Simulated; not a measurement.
# Pb2F, r2SCAN: a self-consistent calculation at fixed positions

Program: an electronic-structure code (development build), plane waves with its own PAW datasets. The cell is a known structure type with other elements put in, then strained and with its atoms displaced. It was generated, and needn't be a real material.

## Input

Lengths are in Å, energies in eV and positions fractional. Keys for the starting density, mixing and convergence are left out.

```yaml
crystal:
  lattice:
    - [0.064944, 3.170637, 3.202958]
    - [3.246354, 0.021471, 3.246432]
    - [3.217288, 3.185045, 0.050536]
  atoms:
    - { symbol: Pb, position: [0.244342, 0.273302, 0.265143] }
    - { symbol: Pb, position: [0.759238, 0.710855, 0.745968] }
    - { symbol: F, position: [0.997108, 0.971179, 0.013604] }
kpoints:
  mp_grid: { grid: [5, 5, 5], shift: [0.0, 0.0, 0.5] }
magnetization:
  spin_polarized: false
scf:
  occupations: { method: gaussian, width: 0.0761 }
  lower_state_search: "off"
hamiltonian:
  pseudopotentials: { kind: paw }
  xc: r2scan
basis:
  ecutwfc: 500
```

## Result

- Free energy: -24650.3478 eV per cell, -8216.7826 eV per atom (its zero depends on the PAW datasets)
- Energy extrapolated to zero smearing: -24650.3445 eV per cell
- Valence electrons: 35
- k-points at the start of the run: 63
- Spin: not polarised

Electrons near each atom are the smooth valence density's integral over a sphere (radii in Å: Pb 1.40, F 0.96). The spheres may overlap, only waves up to 11 Å⁻¹ are summed, and the values aren't ionic charges.

| Atom | Electrons |
|---|---|
| Pb 1 | 12.00 |
| Pb 2 | 11.99 |
| F 3 | 6.72 |

Long-wave Fourier components of the smooth valence density, as its integral over the cell times exp(-iG·r), in electrons:

| h k l | d, Å | Re | Im |
|---|---|---|---|
| 1 1 1 | 3.734 | 9.72 | 0.68 |
| 0 1 0 | 3.701 | 2.37 | 0.87 |
| 0 0 1 | 3.657 | 4.88 | -0.47 |
| 1 0 0 | 3.635 | 6.78 | 0.09 |
| 1 1 0 | 3.198 | -10.1 | 0.52 |
| 0 1 1 | 3.198 | -9.68 | 0.31 |
| 1 0 1 | 3.167 | -10.1 | 0.34 |
| 1 2 1 | 2.296 | 14.2 | 1.87 |
| 1 1 2 | 2.263 | 14.6 | -0.18 |
| 2 1 1 | 2.253 | 14.7 | 0.52 |
| 0 1 -1 | 2.248 | 14.7 | 2.08 |
| 1 -1 0 | 2.238 | 14.5 | -1.35 |
| 1 0 -1 | 2.229 | 14.6 | 0.71 |
| 1 2 2 | 1.949 | 0.16 | 0.75 |

This state isn't known to be the ground state.
